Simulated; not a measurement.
# SbMn2, r2SCAN: a self-consistent calculation at fixed positions

Program: an electronic-structure code (development build), plane waves with its own PAW datasets. The cell is a crystal's, with a point defect. It was generated, and needn't be a real material.

## Input

Lengths are in Å, energies in eV and positions fractional. Keys for the starting density, mixing and convergence are left out.

```yaml
crystal:
  lattice:
    - [2.154796, 3.573101, -0.02375]
    - [-2.01923, 3.494832, -0.001957]
    - [-0.030652, -0.020876, 5.508405]
  atoms:
    - { symbol: Sb, position: [0.297289, 0.33417, 0.231906] }
    - { symbol: Mn, position: [0.049604, 0.944484, 0.999137] }
    - { symbol: Mn, position: [0.007247, 0.001584, 0.456553] }
kpoints:
  mp_grid: { grid: [5, 5, 3], shift: [0.0, 0.0, 0.0] }
magnetization:
  spin_polarized: false
scf:
  occupations: { method: fermi_dirac }
  lower_state_search: "off"
hamiltonian:
  pseudopotentials: { kind: paw }
  xc: r2scan
basis:
  ecutwfc: 500
```

## Result

- Free energy: -14300.2508 eV per cell, -4766.7503 eV per atom (its zero depends on the PAW datasets)
- Energy extrapolated to zero smearing: -14300.1071 eV per cell
- Valence electrons: 45
- k-points at the start of the run: 38
- Spin: not polarised

Electrons near each atom are the smooth valence density's integral over a sphere (radii in Å: Sb 1.40, Mn 1.40). The spheres may overlap, only waves up to 11 Å⁻¹ are summed, and the values aren't ionic charges.

| Atom | Electrons |
|---|---|
| Sb 1 | 13.26 |
| Mn 2 | 14.23 |
| Mn 3 | 14.22 |

Long-wave Fourier components of the smooth valence density, as its integral over the cell times exp(-iG·r), in electrons:

| h k l | d, Å | Re | Im |
|---|---|---|---|
| 0 0 1 | 5.508 | 1.92 | -16.0 |
| 1 0 0 | 3.653 | 19.5 | -13.9 |
| 0 1 0 | 3.534 | 16.9 | -4.90 |
| 1 1 0 | 3.532 | 15.8 | 7.15 |
| 1 0 -1 | 3.063 | 8.33 | -3.42 |
| 1 0 1 | 3.026 | -8.99 | -4.04 |
| 1 1 -1 | 2.983 | -6.50 | -1.36 |
| 0 1 1 | 2.982 | -8.27 | 4.30 |
| 0 1 -1 | 2.967 | 6.78 | 1.25 |
| 1 1 1 | 2.964 | 5.95 | 4.68 |
| 0 0 2 | 2.754 | 10.1 | 3.32 |
| 1 0 -2 | 2.213 | 18.1 | -1.59 |
| 1 0 2 | 2.186 | 15.4 | 7.91 |
| 1 1 -2 | 2.179 | 18.0 | -9.97 |

This state isn't known to be the ground state.
